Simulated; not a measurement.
# Li2CuO2, PBE +U with spin-orbit coupling: a self-consistent calculation at fixed positions

Program: an electronic-structure code (development build), plane waves with its own PAW datasets. The cell matches entry 1006073 of the Crystallography Open Database, at 1.035 times its volume per atom.

## Input

Lengths are in Å, energies in eV and positions fractional. Keys for the starting density, mixing and convergence are left out.

```yaml
crystal:
  lattice:
    - [0.0, 2.896066, 0.0]
    - [3.704119, 0.0, 0.0]
    - [1.85206, 1.448033, -4.750928]
  atoms:
    - { symbol: Li, position: [0.2869, 0.7869, 0.4262] }
    - { symbol: Li, position: [0.7131, 0.2131, 0.5738] }
    - { symbol: Cu, position: [0.0, 0.5, 0.0], spin: 1, spin_axis: [0.34939, 0.27317, -0.89627] }
    - { symbol: O, position: [0.3578, 0.3578, 0.2844] }
    - { symbol: O, position: [0.6422, 0.6422, 0.7156] }
kpoints:
  mp_grid: { grid: [6, 5, 4], shift: [0.0, 0.0, 0.0] }
magnetization:
  noncollinear: true
  spin_orbit: true
scf:
  occupations: { method: fermi_dirac, width: 0.0431 }
hamiltonian:
  pseudopotentials: { kind: paw_fr }
  xc: pbe
  hubbard:
    sites: [{ species: Cu, l: d, u_eff: 5.88 }]
    projectors: all-electron-ortho-atomic
basis:
  ecutwfc: 420
```

## Result

- Free energy: -8170.8105 eV per cell, -1634.1621 eV per atom (its zero depends on the PAW datasets)
- Energy extrapolated to zero smearing: -8170.8105 eV per cell
- Valence electrons: 37
- k-points at the start of the run: 62
- Spin: spinor wavefunctions
- Total spin moment of the cell: about (0.0, 0.3, -0.9) μB

Electrons near each atom are the smooth valence density's integral over a sphere (radii in Å: Li 1.40, Cu 1.40, O 0.95). The spheres may overlap, only waves up to 11 Å⁻¹ are summed, and the values aren't ionic charges. The spin moments are the program's own, under a smooth weight round each atom that overlaps its neighbours', so an atom can show some of a neighbour's spin and they needn't add up to the total.

| Atom | Electrons | Spin moment (x, y, z), μB |
|---|---|---|
| Li 1 | 3.69 | 0.00, 0.01, -0.04 |
| Li 2 | 3.69 | 0.00, 0.01, -0.04 |
| Cu 3 | 18.91 | 0.01, 0.18, -0.59 |
| O 4 | 5.68 | 0.00, 0.07, -0.22 |
| O 5 | 5.68 | 0.00, 0.07, -0.22 |

Eigenvalues of the Hubbard occupation matrices (spin and orbital together):

- Cu 3 3d: 0.44 0.98 0.98 0.99 1.00 1.00 1.00 1.00 1.00 1.00

Long-wave Fourier components of the smooth valence density, as its integral over the cell times exp(-iG·r), in electrons:

| h k l | d, Å | Re | Im |
|---|---|---|---|
| 0 0 1 | 4.751 | 10.2 | 0.00 |
| 0 1 1 | 3.451 | -20.5 | 0.00 |
| 0 1 0 | 3.451 | -20.5 | 0.00 |
| 1 0 0 | 2.770 | 7.71 | 0.00 |
| 1 0 1 | 2.770 | 7.71 | 0.00 |
| 0 1 2 | 2.407 | -8.24 | 0.00 |
| 0 1 -1 | 2.407 | -8.24 | 0.00 |
| 0 0 2 | 2.376 | 8.10 | 0.00 |
| 1 1 1 | 2.281 | -8.66 | 0.00 |
| 1 -1 0 | 2.281 | -8.66 | 0.00 |
| 1 0 -1 | 2.137 | 20.0 | 0.00 |
| 1 0 2 | 2.137 | 20.0 | 0.00 |
| 1 1 2 | 2.057 | -10.3 | 0.00 |
| 1 -1 -1 | 2.057 | -10.3 | 0.00 |

This state isn't known to be the ground state.
